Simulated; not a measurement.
# Fe2AlMn, PBE: a self-consistent calculation at fixed positions

Program: an electronic-structure code (development build), plane waves with its own PAW datasets. The cell is a known structure type with other elements put in, at an estimated volume, with no exact symmetry. It was generated, and needn't be a real material.

## Input

Lengths are in Å, energies in eV and positions fractional. Keys for the starting density, mixing and convergence are left out.

```yaml
crystal:
  lattice:
    - [3.76826059, -0.09983247, 0.06121398]
    - [0.08834135, 3.68803671, -0.07557443]
    - [-0.06988492, -0.00572519, 3.61498891]
  atoms:
    - { symbol: Fe, position: [0.997909187, 0.005446477, 0.988657428], spin: 3.33, spin_axis: [-0.78383, 0.60771, -0.12771] }
    - { symbol: Fe, position: [0.986757205, 0.461308787, 0.499032708], spin: 3.33, spin_axis: [-0.13232, -0.37995, 0.91549] }
    - { symbol: Al, position: [0.526755082, 0.012458317, 0.495736724] }
    - { symbol: Mn, position: [0.516523952, 0.516669902, 0.993540751], spin: 3.75, spin_axis: [0.20042, -0.54946, 0.81113] }
kpoints:
  mp_grid: { grid: [5, 5, 5], shift: [0.0, 0.5, 0.5] }
magnetization:
  noncollinear: true
  spin_orbit: false
scf:
  occupations: { method: cold, width: 0.0522 }
hamiltonian:
  pseudopotentials: { kind: paw }
  xc: pbe
basis:
  ecutwfc: 420
```

## Result

The moments were held by a constraint that the input above leaves out: spin_locking {"lock_directions": true}.

- Free energy: -13397.3497 eV per cell, -3349.3374 eV per atom (its zero depends on the PAW datasets)
- Energy extrapolated to zero smearing: -13397.3494 eV per cell
- Valence electrons: 50
- k-points at the start of the run: 125
- Spin: spinor wavefunctions
- Total spin moment of the cell: about (-1.4, -0.8, 3.5) μB

Electrons near each atom are the smooth valence density's integral over a sphere (radii in Å: Fe 1.40, Al 1.40, Mn 1.40). The spheres may overlap, only waves up to 11 Å⁻¹ are summed, and the values aren't ionic charges. The spin moments are the program's own, under a smooth weight round each atom that overlaps its neighbours', so an atom can show some of a neighbour's spin and they needn't add up to the total.

| Atom | Electrons | Spin moment (x, y, z), μB |
|---|---|---|
| Fe 1 | 15.86 | -1.55, 1.19, -0.23 |
| Fe 2 | 15.90 | -0.24, -0.69, 1.66 |
| Al 3 | 2.59 | 0.00, -0.01, 0.01 |
| Mn 4 | 14.72 | 0.46, -1.28, 1.91 |

Long-wave Fourier components of the smooth valence density, as the integral over the cell of the density times exp(-iG·r), in electrons:

| h k l | d, Å | Re | Im |
|---|---|---|---|
| 1 0 0 | 3.770 | 12.8 | 2.68 |
| 0 1 0 | 3.689 | -10.2 | -2.38 |
| 0 0 1 | 3.615 | 10.5 | 1.27 |
| 1 -1 0 | 2.641 | 9.37 | 2.22 |
| 1 1 0 | 2.633 | 9.62 | -5.52 |
| 1 0 -1 | 2.613 | -9.09 | -0.12 |
| 0 1 -1 | 2.611 | 10.9 | 2.78 |
| 1 0 1 | 2.605 | -9.17 | 0.50 |
| 0 1 1 | 2.553 | 10.8 | 3.55 |
| 1 1 -1 | 2.147 | 25.0 | 0.04 |
| 1 -1 1 | 2.147 | 25.6 | 0.03 |
| 1 -1 -1 | 2.118 | 25.3 | -1.97 |
| 1 1 1 | 2.110 | 24.7 | 2.02 |
| 2 0 0 | 1.885 | 22.3 | 0.10 |
